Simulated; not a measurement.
# Li4Al4O8, PBEsol: a self-consistent calculation at fixed positions

Program: an electronic-structure code (development build), plane waves with its own PAW datasets. The cell is strained, with displaced atoms. It was generated, and needn't be a real material.

## Input

Lengths are in Å, energies in eV and positions fractional. Keys for the starting density, mixing and convergence are left out.

```yaml
crystal:
  lattice:
    - [5.156933, 0.007422, 0.002169]
    - [0.007422, 5.180513, 0.014483]
    - [0.002636, 0.017602, 6.272106]
  atoms:
    - { symbol: Li, position: [0.825256, 0.857145, 0.018406] }
    - { symbol: Li, position: [0.70126, 0.329592, 0.277392] }
    - { symbol: Li, position: [0.215612, 0.160857, 0.491263] }
    - { symbol: Li, position: [0.294127, 0.684838, 0.762605] }
    - { symbol: Al, position: [0.198694, 0.178054, 0.021474] }
    - { symbol: Al, position: [0.304526, 0.729501, 0.22756] }
    - { symbol: Al, position: [0.85482, 0.846931, 0.512208] }
    - { symbol: Al, position: [0.703452, 0.324518, 0.759163] }
    - { symbol: O, position: [0.296957, 0.285924, 0.749001] }
    - { symbol: O, position: [0.179956, 0.852053, 0.027217] }
    - { symbol: O, position: [0.681249, 0.725191, 0.305363] }
    - { symbol: O, position: [0.800032, 0.14754, 0.535794] }
    - { symbol: O, position: [0.828842, 0.206961, 0.979525] }
    - { symbol: O, position: [0.720894, 0.642294, 0.724848] }
    - { symbol: O, position: [0.214565, 0.793801, 0.473191] }
    - { symbol: O, position: [0.221801, 0.37193, 0.239808] }
kpoints:
  mp_grid: { grid: [4, 4, 3], shift: [0.5, 0.0, 0.0] }
magnetization:
  spin_polarized: false
scf:
  occupations: { method: fermi_dirac }
  lower_state_search: "off"
hamiltonian:
  pseudopotentials: { kind: paw }
  xc: pbesol
basis:
  ecutwfc: 420
```

## Result

- Free energy: -7415.7588 eV per cell, -463.4849 eV per atom (its zero depends on the PAW datasets)
- Energy extrapolated to zero smearing: -7415.7588 eV per cell
- Valence electrons: 72
- k-points at the start of the run: 24
- Spin: not polarised

Electrons near each atom are the smooth valence density's integral over a sphere (radii in Å: Li 1.40, Al 1.40, O 0.95). The spheres may overlap, only waves up to 11 Å⁻¹ are summed, and the values aren't ionic charges.

| Atom | Electrons |
|---|---|
| Li 1 | 3.93 |
| Li 2 | 3.17 |
| Li 3 | 4.09 |
| Li 4 | 3.35 |
| Al 5 | 4.29 |
| Al 6 | 5.01 |
| Al 7 | 4.86 |
| Al 8 | 4.72 |
| O 9 | 5.69 |
| O 10 | 5.99 |
| O 11 | 5.77 |
| O 12 | 5.93 |
| O 13 | 5.85 |
| O 14 | 5.83 |
| O 15 | 5.85 |
| O 16 | 5.78 |

Long-wave Fourier components of the smooth valence density, as the integral over the cell of the density times exp(-iG·r), in electrons:

| h k l | d, Å | Re | Im |
|---|---|---|---|
| 0 0 1 | 6.272 | -2.45 | -0.08 |
| 0 1 0 | 5.180 | 1.49 | 0.34 |
| 1 0 0 | 5.157 | 4.77 | -0.90 |
| 0 1 1 | 4.005 | 4.07 | -2.47 |
| 1 0 1 | 3.985 | 1.17 | -2.24 |
| 0 1 -1 | 3.983 | -2.75 | -1.82 |
| 1 0 -1 | 3.982 | 5.25 | 0.38 |
| 1 1 0 | 3.660 | 6.16 | -1.95 |
| 1 -1 0 | 3.650 | 5.29 | 2.78 |
| 1 1 1 | 3.167 | 2.40 | 1.40 |
| 1 -1 -1 | 3.159 | -4.00 | -2.35 |
| 1 1 -1 | 3.155 | 1.62 | -0.04 |
| 1 -1 1 | 3.150 | 2.39 | 0.40 |
| 0 0 2 | 3.136 | 0.40 | 0.46 |

This state isn't known to be the ground state.
